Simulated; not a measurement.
# PbRb2Sb2, PBE: a self-consistent calculation at fixed positions

Program: an electronic-structure code (development build), plane waves with its own PAW datasets. The cell is a known structure type with other elements put in, then strained and with its atoms displaced. It was generated, and needn't be a real material.

## Input

Lengths are in Å, energies in eV and positions fractional. Keys for the starting density, mixing and convergence are left out.

```yaml
crystal:
  lattice:
    - [-2.447695, 3.920106, 5.059328]
    - [4.903278, -0.008536, 0.010455]
    - [2.434031, 3.923016, -5.068217]
  atoms:
    - { symbol: Pb, position: [0.986495, 0.03739, 0.010525] }
    - { symbol: Rb, position: [0.679844, 0.215209, 0.251056] }
    - { symbol: Rb, position: [0.287628, 0.761203, 0.706984] }
    - { symbol: Sb, position: [0.675198, 0.451639, 0.708122] }
    - { symbol: Sb, position: [0.274767, 0.516748, 0.299306] }
kpoints:
  mp_grid: { grid: [3, 4, 3], shift: [0.0, 0.5, 0.0] }
magnetization:
  spin_polarized: false
scf:
  occupations: { method: fermi_dirac }
  lower_state_search: "off"
hamiltonian:
  pseudopotentials: { kind: paw }
  xc: pbe
basis:
  ecutwfc: 420
```

## Result

- Free energy: -31410.5585 eV per cell, -6282.1117 eV per atom (its zero depends on the PAW datasets)
- Energy extrapolated to zero smearing: -31410.5003 eV per cell
- Valence electrons: 62
- k-points at the start of the run: 18
- Spin: not polarised

Electrons near each atom are the smooth valence density's integral over a sphere (radii in Å: Pb 1.40, Rb 1.40, Sb 1.40). The spheres may overlap, only waves up to 11 Å⁻¹ are summed, and the values aren't ionic charges.

| Atom | Electrons |
|---|---|
| Pb 1 | 11.91 |
| Rb 2 | 7.49 |
| Rb 3 | 7.49 |
| Sb 4 | 13.03 |
| Sb 5 | 13.03 |

Long-wave Fourier components of the smooth valence density, as its integral over the cell times exp(-iG·r), in electrons:

| h k l | d, Å | Re | Im |
|---|---|---|---|
| 0 0 1 | 6.210 | 2.39 | -0.85 |
| 1 0 0 | 6.197 | -0.97 | -0.74 |
| 1 0 -1 | 5.069 | 23.2 | 6.37 |
| 0 1 0 | 4.421 | -10.8 | -4.47 |
| 1 -1 -1 | 4.407 | -9.25 | 1.57 |
| 1 -1 0 | 4.164 | 0.30 | 2.89 |
| 0 1 1 | 4.151 | 8.48 | -4.42 |
| 1 0 1 | 3.921 | 2.06 | 0.27 |
| 0 1 -1 | 3.225 | 18.2 | -1.64 |
| 1 1 0 | 3.215 | 24.7 | 2.58 |
| 2 -1 -1 | 3.210 | 16.7 | 4.22 |
| 1 -1 -2 | 3.208 | 23.3 | 2.48 |
| 1 0 -2 | 3.106 | 8.03 | -0.07 |
| 0 0 2 | 3.105 | -15.8 | -2.48 |

This state isn't known to be the ground state.
